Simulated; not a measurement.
# YS2Cs, a composed functional: a self-consistent calculation at fixed positions

Program: an electronic-structure code (development build), plane waves with its own PAW datasets. The cell is a known structure type with other elements put in, at an estimated volume. It was generated, and needn't be a real material.

## Input

Lengths are in Å, energies in eV and positions fractional. Keys for the starting density, mixing and convergence are left out.

```yaml
crystal:
  lattice:
    - [2.073901, 3.592102, 0.0]
    - [-2.073901, 3.592102, 0.0]
    - [-2.073901, 1.197364, 7.670319]
  atoms:
    - { symbol: "Y", position: [0.5, 0.0, 0.5] }
    - { symbol: S, position: [0.2319, 0.5362, 0.6957] }
    - { symbol: S, position: [0.7681, 0.4638, 0.3043] }
    - { symbol: Cs, position: [0.0, 0.0, 0.0] }
kpoints:
  mp_grid: { grid: [5, 5, 3], shift: [0.0, 0.5, 0.5] }
magnetization:
  spin_polarized: false
scf:
  occupations: { method: fermi_dirac }
  lower_state_search: "off"
hamiltonian:
  pseudopotentials: { kind: paw }
  xc: { exchange: { rpbe: 0.62, slater: 0.38 }, correlation: pbesol }
basis:
  ecutwfc: 420
```

## Result

- Free energy: -11188.2193 eV per cell, -2797.0548 eV per atom (its zero depends on the PAW datasets)
- Energy extrapolated to zero smearing: -11188.2193 eV per cell
- Valence electrons: 32
- k-points at the start of the run: 24
- Spin: not polarised

Electrons near each atom are the smooth valence density's integral over a sphere (radii in Å: Y 1.40, S 1.32, Cs 1.40). The spheres may overlap, only waves up to 11 Å⁻¹ are summed, and the values aren't ionic charges.

| Atom | Electrons |
|---|---|
| Y 1 | 8.74 |
| S 2 | 5.34 |
| S 3 | 5.34 |
| Cs 4 | 6.72 |

Long-wave Fourier components of the smooth valence density, as the integral over the cell of the density times exp(-iG·r), in electrons:

| h k l | d, Å | Re | Im |
|---|---|---|---|
| 0 0 1 | 7.670 | -5.71 | 0.00 |
| 0 0 2 | 3.835 | 5.17 | 0.00 |
| 1 0 0 | 3.549 | -1.31 | 0.00 |
| 1 1 0 | 3.549 | -1.31 | 0.00 |
| 0 1 1 | 3.549 | -1.31 | 0.00 |
| 1 0 -1 | 3.429 | 3.34 | 0.00 |
| 0 1 0 | 3.429 | 3.34 | 0.00 |
| 1 1 1 | 3.429 | 3.34 | 0.00 |
| 0 1 2 | 3.047 | 13.4 | 0.00 |
| 1 0 1 | 3.047 | 13.4 | 0.00 |
| 1 1 -1 | 3.047 | 13.4 | 0.00 |
| 0 1 -1 | 2.832 | 0.34 | 0.00 |
| 1 0 -2 | 2.832 | 0.34 | 0.00 |
| 1 1 2 | 2.832 | 0.34 | 0.00 |

This state isn't known to be the ground state.
